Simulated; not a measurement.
# Bi6Cr10, PBE: a self-consistent calculation at fixed positions

Program: an electronic-structure code (development build), plane waves with its own PAW datasets. The cell is a known structure type with other elements put in, then strained and with its atoms displaced. It was generated, and needn't be a real material.

## Input

Lengths are in Å, energies in eV and positions fractional. Keys for the starting density, mixing and convergence are left out.

```yaml
crystal:
  lattice:
    - [7.95154, -0.013469, 0.014811]
    - [-3.987434, 6.911497, -0.001855]
    - [0.011355, 0.004914, 6.122065]
  atoms:
    - { symbol: Bi, position: [0.597347, 0.99556, 0.212044] }
    - { symbol: Bi, position: [0.607581, 0.614786, 0.80086] }
    - { symbol: Bi, position: [0.001527, 0.619783, 0.233864] }
    - { symbol: Bi, position: [0.363884, 0.001951, 0.763832] }
    - { symbol: Bi, position: [0.398025, 0.395177, 0.2536] }
    - { symbol: Bi, position: [0.00881, 0.377946, 0.758334] }
    - { symbol: Cr, position: [0.341377, 0.676077, 0.012276] }
    - { symbol: Cr, position: [0.663051, 0.341059, 0.514645] }
    - { symbol: Cr, position: [0.673661, 0.314797, 0.98476] }
    - { symbol: Cr, position: [0.336847, 0.652218, 0.498597] }
    - { symbol: Cr, position: [0.238587, 0.989997, 0.257843] }
    - { symbol: Cr, position: [0.243239, 0.252229, 0.776032] }
    - { symbol: Cr, position: [0.016207, 0.273532, 0.229888] }
    - { symbol: Cr, position: [0.74411, 0.98035, 0.765636] }
    - { symbol: Cr, position: [0.746093, 0.75281, 0.254799] }
    - { symbol: Cr, position: [0.977365, 0.737181, 0.754404] }
kpoints:
  mp_grid: { grid: [3, 3, 3], shift: [0.0, 0.0, 0.0] }
magnetization:
  spin_polarized: false
scf:
  occupations: { method: fermi_dirac }
  lower_state_search: "off"
hamiltonian:
  pseudopotentials: { kind: paw }
  xc: pbe
basis:
  ecutwfc: 420
```

## Result

- Free energy: -108134.8198 eV per cell, -6758.4262 eV per atom (its zero depends on the PAW datasets)
- Energy extrapolated to zero smearing: -108134.0863 eV per cell
- Valence electrons: 230
- k-points at the start of the run: 14
- Spin: not polarised

Electrons near each atom are the smooth valence density's integral over a sphere (radii in Å: Bi 1.40, Cr 1.40). The spheres may overlap, only waves up to 11 Å⁻¹ are summed, and the values aren't ionic charges.

| Atom | Electrons |
|---|---|
| Bi 1 | 13.03 |
| Bi 2 | 13.08 |
| Bi 3 | 13.01 |
| Bi 4 | 12.98 |
| Bi 5 | 13.01 |
| Bi 6 | 13.02 |
| Cr 7 | 13.25 |
| Cr 8 | 12.98 |
| Cr 9 | 13.17 |
| Cr 10 | 13.02 |
| Cr 11 | 13.00 |
| Cr 12 | 13.11 |
| Cr 13 | 12.96 |
| Cr 14 | 12.99 |
| Cr 15 | 12.99 |
| Cr 16 | 13.00 |

Long-wave Fourier components of the smooth valence density, as its integral over the cell times exp(-iG·r), in electrons:

| h k l | d, Å | Re | Im |
|---|---|---|---|
| 0 1 0 | 6.905 | -15.4 | 2.58 |
| 1 -1 0 | 6.901 | -9.53 | 1.52 |
| 1 0 0 | 6.881 | -13.8 | -1.68 |
| 0 0 1 | 6.122 | 13.8 | 0.90 |
| 1 -1 1 | 4.585 | -1.52 | 7.24 |
| 0 1 1 | 4.584 | 7.58 | 0.51 |
| 1 0 1 | 4.583 | -5.23 | 4.30 |
| 0 1 -1 | 4.577 | -0.75 | -1.37 |
| 1 -1 -1 | 4.574 | -3.81 | 1.53 |
| 1 0 -1 | 4.565 | 2.44 | 1.71 |
| 1 -2 0 | 3.990 | -5.95 | -7.60 |
| 1 1 0 | 3.978 | -9.26 | -2.12 |
| 2 -1 0 | 3.976 | -3.78 | -1.80 |
| 0 2 0 | 3.452 | -18.4 | 4.83 |

This state isn't known to be the ground state.
